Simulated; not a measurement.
# RbF8Sn2, r2SCAN with spin-orbit coupling: a self-consistent calculation at fixed positions

Program: an electronic-structure code (development build), plane waves with its own PAW datasets. The cell is a known structure type with other elements put in, at an estimated volume. It was generated, and needn't be a real material.

## Input

Lengths are in Å, energies in eV and positions fractional. Keys for the starting density, mixing and convergence are left out.

```yaml
crystal:
  lattice:
    - [0.0, 5.572519, 0.0]
    - [6.954117, -2.78626, 0.0]
    - [1.970606, 0.0, -4.91342]
  atoms:
    - { symbol: Rb, position: [0.0, 0.0, 0.0] }
    - { symbol: F, position: [0.601, 0.202, 0.0727] }
    - { symbol: F, position: [0.399, 0.798, 0.9273] }
    - { symbol: F, position: [0.7704, 0.5408, 0.1493] }
    - { symbol: F, position: [0.2296, 0.4592, 0.8507] }
    - { symbol: F, position: [0.3872, 0.2308, 0.4677] }
    - { symbol: F, position: [0.1564, 0.7692, 0.5323] }
    - { symbol: F, position: [0.6128, 0.7692, 0.5323] }
    - { symbol: F, position: [0.8436, 0.2308, 0.4677] }
    - { symbol: Sn, position: [0.6531, 0.3062, 0.2916] }
    - { symbol: Sn, position: [0.3469, 0.6938, 0.7084] }
kpoints:
  mp_grid: { grid: [4, 3, 4], shift: [0.0, 0.5, 0.0] }
magnetization:
  noncollinear: true
  spin_orbit: true
scf:
  occupations: { method: methfessel_paxton, width: 0.0335 }
hamiltonian:
  pseudopotentials: { kind: paw_fr }
  xc: r2scan
basis:
  ecutwfc: 500
```

## Result

- Free energy: -21783.4727 eV per cell, -1980.3157 eV per atom (its zero depends on the PAW datasets)
- Energy extrapolated to zero smearing: -21783.4726 eV per cell
- Valence electrons: 93
- k-points at the start of the run: 26
- Spin: spinor wavefunctions, with every site's spin moment under 0.01 μB

Electrons near each atom are the smooth valence density's integral over a sphere (radii in Å: Rb 1.40, F 0.96, Sn 1.40). The spheres may overlap, only waves up to 11 Å⁻¹ are summed, and the values aren't ionic charges.

| Atom | Electrons |
|---|---|
| Rb 1 | 7.44 |
| F 2 | 7.08 |
| F 3 | 7.08 |
| F 4 | 7.18 |
| F 5 | 7.18 |
| F 6 | 7.13 |
| F 7 | 7.13 |
| F 8 | 7.13 |
| F 9 | 7.13 |
| Sn 10 | 18.61 |
| Sn 11 | 18.61 |

Long-wave Fourier components of the smooth valence density, as its integral over the cell times exp(-iG·r), in electrons:

| h k l | d, Å | Re | Im |
|---|---|---|---|
| 0 1 0 | 6.454 | -6.69 | 0.00 |
| 1 0 0 | 5.116 | -17.4 | 0.00 |
| 1 -1 0 | 5.116 | -17.4 | 0.00 |
| 0 0 1 | 4.913 | -5.28 | 0.00 |
| 0 1 1 | 4.882 | -26.0 | 0.00 |
| 1 0 1 | 3.838 | 31.1 | 0.00 |
| 1 -1 -1 | 3.838 | 31.1 | 0.00 |
| 1 1 0 | 3.406 | 23.1 | 0.00 |
| 1 -2 0 | 3.406 | 23.1 | 0.00 |
| 0 1 -1 | 3.354 | 23.0 | 0.00 |
| 0 2 1 | 3.324 | 29.9 | 0.00 |
| 1 -1 1 | 3.308 | -24.4 | 0.00 |
| 1 0 -1 | 3.308 | -24.4 | 0.00 |
| 1 1 1 | 3.289 | 0.37 | 0.00 |

This state isn't known to be the ground state.
